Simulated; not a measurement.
# Te6Mo6Ag, PBE: a self-consistent calculation at fixed positions

Program: an electronic-structure code (development build), plane waves with its own PAW datasets. The cell is strained, with displaced atoms. It was generated, and needn't be a real material.

## Input

Lengths are in Å, energies in eV and positions fractional. Keys for the starting density, mixing and convergence are left out.

```yaml
crystal:
  lattice:
    - [-0.098751, 4.579503, -0.052437]
    - [8.991384, -2.47767, 0.035668]
    - [4.491493, -0.003036, -8.32835]
  atoms:
    - { symbol: Te, position: [0.891554, 0.780324, 0.640083] }
    - { symbol: Te, position: [0.102522, 0.219123, 0.366838] }
    - { symbol: Mo, position: [0.719666, 0.425737, 0.694399] }
    - { symbol: Mo, position: [0.274284, 0.573237, 0.305577] }
    - { symbol: Ag, position: [0.996989, 0.995982, 0.998085] }
    - { symbol: Mo, position: [0.844238, 0.693083, 0.373916] }
    - { symbol: Mo, position: [0.152187, 0.296246, 0.624264] }
    - { symbol: Te, position: [0.808424, 0.632663, 0.099275] }
    - { symbol: Te, position: [0.169965, 0.370532, 0.895093] }
    - { symbol: Te, position: [0.531052, 0.077322, 0.746789] }
    - { symbol: Te, position: [0.473548, 0.929716, 0.245943] }
    - { symbol: Mo, position: [0.681728, 0.37546, 0.419539] }
    - { symbol: Mo, position: [0.304873, 0.629223, 0.571572] }
kpoints:
  mp_grid: { grid: [4, 3, 2], shift: [0.0, 0.0, 0.5] }
magnetization:
  spin_polarized: false
scf:
  occupations: { method: fermi_dirac }
  lower_state_search: "off"
hamiltonian:
  pseudopotentials: { kind: paw }
  xc: pbe
basis:
  ecutwfc: 420
```

## Result

- Free energy: -79208.4387 eV per cell, -6092.9568 eV per atom (its zero depends on the PAW datasets)
- Energy extrapolated to zero smearing: -79208.3799 eV per cell
- Valence electrons: 199
- k-points at the start of the run: 12
- Spin: not polarised

Electrons near each atom are the smooth valence density's integral over a sphere (radii in Å: Te 1.40, Mo 1.40, Ag 1.40). The spheres may overlap, only waves up to 11 Å⁻¹ are summed, and the values aren't ionic charges.

| Atom | Electrons |
|---|---|
| Te 1 | 14.10 |
| Te 2 | 14.14 |
| Mo 3 | 12.67 |
| Mo 4 | 12.70 |
| Ag 5 | 17.92 |
| Mo 6 | 12.69 |
| Mo 7 | 12.67 |
| Te 8 | 14.16 |
| Te 9 | 14.15 |
| Te 10 | 14.13 |
| Te 11 | 14.10 |
| Mo 12 | 12.71 |
| Mo 13 | 12.66 |

Long-wave Fourier components of the smooth valence density, as its integral over the cell times exp(-iG·r), in electrons:

| h k l | d, Å | Re | Im |
|---|---|---|---|
| 0 0 1 | 8.332 | -27.4 | 0.31 |
| 0 1 1 | 7.882 | 51.1 | 2.20 |
| 0 1 0 | 7.868 | -19.0 | 0.00 |
| 0 1 2 | 4.722 | 21.8 | -1.15 |
| 0 1 -1 | 4.713 | 4.17 | 0.63 |
| 0 2 1 | 4.468 | 19.5 | 0.49 |
| 1 -1 0 | 4.451 | 17.9 | -0.10 |
| 1 0 0 | 4.338 | 21.2 | 1.41 |
| 0 0 2 | 4.166 | -8.71 | 0.33 |
| 1 -1 -1 | 4.123 | 7.66 | 0.26 |
| 1 0 1 | 4.112 | 9.79 | 3.08 |
| 0 2 2 | 3.941 | -12.6 | 0.81 |
| 0 2 0 | 3.934 | 1.61 | -0.84 |
| 1 -1 1 | 3.755 | 14.0 | 0.23 |

This state isn't known to be the ground state.
